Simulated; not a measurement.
# MnTaBa2O6, r2SCAN: a self-consistent calculation at fixed positions

Program: an electronic-structure code (development build), plane waves with its own PAW datasets. The cell is a known structure type with other elements put in, at an estimated volume. It was generated, and needn't be a real material.

## Input

Lengths are in Å, energies in eV and positions fractional. Keys for the starting density, mixing and convergence are left out.

```yaml
crystal:
  lattice:
    - [0.0, 4.00358896, 4.00358896]
    - [4.00358896, 0.0, 4.00358896]
    - [4.00358896, 4.00358896, 0.0]
  atoms:
    - { symbol: Mn, position: [0.0, 0.0, 0.0], spin: 4.0 }
    - { symbol: Ta, position: [0.5, 0.5, 0.5] }
    - { symbol: Ba, position: [0.25, 0.25, 0.25] }
    - { symbol: Ba, position: [0.75, 0.75, 0.75] }
    - { symbol: O, position: [0.748527012, 0.251472988, 0.251472988] }
    - { symbol: O, position: [0.251472988, 0.748527012, 0.748527012] }
    - { symbol: O, position: [0.251472988, 0.748527012, 0.251472988] }
    - { symbol: O, position: [0.748527012, 0.251472988, 0.748527012] }
    - { symbol: O, position: [0.251472988, 0.251472988, 0.748527012] }
    - { symbol: O, position: [0.748527012, 0.748527012, 0.251472988] }
kpoints:
  mp_grid: { grid: [4, 4, 4], shift: [0.0, 0.0, 0.0] }
magnetization:
  spin_polarized: true
scf:
  occupations: { method: gaussian, width: 0.0246 }
hamiltonian:
  pseudopotentials: { kind: paw }
  xc: r2scan
basis:
  ecutwfc: 500
```

## Result

- Free energy: -29203.0226 eV per cell, -2920.3023 eV per atom (its zero depends on the PAW datasets)
- Energy extrapolated to zero smearing: -29203.0214 eV per cell
- Valence electrons: 84
- k-points at the start of the run: 8
- Spin: collinear
- Total spin moment of the cell: about 4.0 μB

Electrons near each atom are the smooth valence density's integral over a sphere (radii in Å: Mn 1.40, Ta 1.40, Ba 1.40, O 0.95). The spheres may overlap, only waves up to 11 Å⁻¹ are summed, and the values aren't ionic charges. The spin moments are the program's own, from other spheres that don't overlap.

| Atom | Electrons | Spin moment, μB |
|---|---|---|
| Mn 1 | 14.85 | 3.39 |
| Ta 2 | 11.92 | 0.04 |
| Ba 3 | 7.44 | 0.00 |
| Ba 4 | 7.44 | 0.00 |
| O 5 | 5.78 | 0.02 |
| O 6 | 5.78 | 0.02 |
| O 7 | 5.78 | 0.02 |
| O 8 | 5.78 | 0.02 |
| O 9 | 5.78 | 0.02 |
| O 10 | 5.78 | 0.02 |

Long-wave Fourier components of the smooth valence density, as its integral over the cell times exp(-iG·r), in electrons:

| h k l | d, Å | Re | Im |
|---|---|---|---|
| 0 0 1 | 4.623 | 2.87 | 0.00 |
| 0 1 0 | 4.623 | 2.87 | 0.00 |
| 1 0 0 | 4.623 | 2.87 | 0.00 |
| 1 1 1 | 4.623 | 2.87 | 0.00 |
| 0 1 1 | 4.004 | 20.0 | 0.00 |
| 1 0 1 | 4.004 | 20.0 | 0.00 |
| 1 1 0 | 4.004 | 20.0 | 0.00 |
| 0 1 -1 | 2.831 | 13.2 | 0.00 |
| 1 0 -1 | 2.831 | 13.2 | 0.00 |
| 1 1 2 | 2.831 | 13.2 | 0.00 |
| 1 -1 0 | 2.831 | 13.2 | 0.00 |
| 1 2 1 | 2.831 | 13.2 | 0.00 |
| 2 1 1 | 2.831 | 13.2 | 0.00 |
| 0 1 2 | 2.414 | 4.09 | 0.00 |

This state isn't known to be the ground state.
